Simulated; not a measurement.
# PbTiO3, a composed functional: a self-consistent calculation at fixed positions

Program: an electronic-structure code (development build), plane waves with its own PAW datasets. The cell matches entry 2107529 of the Crystallography Open Database, at 0.988 times its volume per atom.

## Input

Lengths are in Å, energies in eV and positions fractional. Keys for the starting density, mixing and convergence are left out.

```yaml
crystal:
  lattice:
    - [3.948124, 0.0, 0.0]
    - [0.0, 3.948124, 0.0]
    - [0.0, 0.0, 3.948124]
  atoms:
    - { symbol: Pb, position: [0.0, 0.0, 0.0] }
    - { symbol: Ti, position: [0.5, 0.5, 0.5], spin: 1.0 }
    - { symbol: O, position: [0.0, 0.5, 0.5] }
    - { symbol: O, position: [0.5, 0.0, 0.5] }
    - { symbol: O, position: [0.5, 0.5, 0.0] }
kpoints:
  mp_grid: { grid: [3, 3, 3], shift: [0, 0, 0] }
magnetization:
  spin_polarized: true
scf:
  occupations: { method: methfessel_paxton, width: 0.2613 }
hamiltonian:
  pseudopotentials: { kind: paw }
  xc: { exchange: pbesol, correlation: pbesol, exx: { coeff: 0.089 } }
basis:
  ecutwfc: 420
```

## Result

The hybrid ran on the mesh above. Its free energy and density were then corrected to a 5×5×5 mesh, by adding the change that a PBEsol run showed between the two meshes.

- Free energy: -15935.0470 eV per cell, -3187.0094 eV per atom (its zero depends on the PAW datasets)
- Valence electrons: 44
- k-points at the start of the run: 4
- Spin: collinear, with every site's spin moment under 0.01 μB

Electrons near each atom are the smooth valence density's integral over a sphere (radii in Å: Pb 1.40, Ti 1.40, O 0.95). The spheres may overlap, only waves up to 11 Å⁻¹ are summed, and the values aren't ionic charges.

| Atom | Electrons |
|---|---|
| Pb 1 | 11.77 |
| Ti 2 | 11.85 |
| O 3 | 5.68 |
| O 4 | 5.68 |
| O 5 | 5.68 |

Long-wave Fourier components of the smooth valence density, as its integral over the cell times exp(-iG·r), in electrons:

| h k l | d, Å | Re | Im |
|---|---|---|---|
| 0 0 1 | 3.948 | -4.33 | 0.00 |
| 0 1 0 | 3.948 | -4.33 | 0.00 |
| 1 0 0 | 3.948 | -4.33 | 0.00 |
| 0 1 1 | 2.792 | 9.32 | 0.00 |
| 0 1 -1 | 2.792 | 9.32 | 0.00 |
| 1 0 1 | 2.792 | 9.32 | 0.00 |
| 1 0 -1 | 2.792 | 9.32 | 0.00 |
| 1 1 0 | 2.792 | 9.32 | 0.00 |
| 1 -1 0 | 2.792 | 9.32 | 0.00 |
| 1 1 1 | 2.280 | 10.5 | 0.00 |
| 1 1 -1 | 2.280 | 10.5 | 0.00 |
| 1 -1 1 | 2.280 | 10.5 | 0.00 |
| 1 -1 -1 | 2.280 | 10.5 | 0.00 |
| 0 0 2 | 1.974 | 17.7 | 0.00 |

This state isn't known to be the ground state.
